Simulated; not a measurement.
# Si2NdCo2, PBE: a self-consistent calculation at fixed positions

Program: an electronic-structure code (development build), plane waves with its own PAW datasets. The cell matches entry 1521865 of the Crystallography Open Database, at 1.035 times its volume per atom.

## Input

Lengths are in Å, energies in eV and positions fractional. Keys for the starting density, mixing and convergence are left out.

```yaml
crystal:
  lattice:
    - [-2.00255677, 2.00255677, 5.01144889]
    - [2.00255677, -2.00255677, 5.01144889]
    - [2.00255677, 2.00255677, -5.01144889]
  atoms:
    - { symbol: Si, position: [0.38, 0.38, 0.0] }
    - { symbol: Si, position: [0.62, 0.62, 0.0] }
    - { symbol: Nd, position: [0.0, 0.0, 0.0], spin: 3.0 }
    - { symbol: Co, position: [0.75, 0.25, 0.5], spin: 3.0 }
    - { symbol: Co, position: [0.25, 0.75, 0.5], spin: 3.0 }
kpoints:
  mp_grid: { grid: [5, 5, 6], shift: [0.0, 0.0, 0.5] }
magnetization:
  spin_polarized: true
scf:
  occupations: { method: methfessel_paxton, width: 0.066 }
hamiltonian:
  pseudopotentials: { kind: paw }
  xc: pbe
basis:
  ecutwfc: 420
```

## Result

- Free energy: -18858.2327 eV per cell, -3771.6465 eV per atom (its zero depends on the PAW datasets)
- Energy extrapolated to zero smearing: -18858.2328 eV per cell
- Valence electrons: 56
- k-points at the start of the run: 45
- Spin: collinear
- Total spin moment of the cell: about 3.3 μB

Electrons near each atom are the smooth valence density's integral over a sphere (radii in Å: Si 1.40, Nd 1.40, Co 1.39). The spheres may overlap, only waves up to 11 Å⁻¹ are summed, and the values aren't ionic charges. The spin moments are the program's own, from other spheres that don't overlap.

| Atom | Electrons | Spin moment, μB |
|---|---|---|
| Si 1 | 3.68 | 0.00 |
| Si 2 | 3.68 | 0.00 |
| Nd 3 | 11.57 | 3.12 |
| Co 4 | 16.76 | 0.01 |
| Co 5 | 16.76 | 0.01 |

Long-wave Fourier components of the smooth valence density, as its integral over the cell times exp(-iG·r), in electrons:

| h k l | d, Å | Re | Im |
|---|---|---|---|
| 1 1 -1 | 5.011 | -19.7 | 0.00 |
| 0 1 0 | 3.719 | 5.72 | 0.00 |
| 0 1 -1 | 3.719 | 5.72 | 0.00 |
| 1 0 0 | 3.719 | 5.72 | 0.00 |
| 1 0 -1 | 3.719 | 5.72 | 0.00 |
| 0 0 1 | 2.832 | -16.6 | 0.00 |
| 1 -1 0 | 2.832 | -16.6 | 0.00 |
| 2 1 -2 | 2.566 | 6.00 | 0.00 |
| 1 2 -2 | 2.566 | 6.00 | 0.00 |
| 1 2 -1 | 2.566 | 6.00 | 0.00 |
| 2 1 -1 | 2.566 | 6.00 | 0.00 |
| 2 2 -2 | 2.506 | 26.5 | 0.00 |
| 0 2 -1 | 2.466 | 27.3 | 0.00 |
| 1 1 0 | 2.466 | 27.3 | 0.00 |

This state isn't known to be the ground state. An open f shell has many self-consistent states, and a run often ends in a higher one.
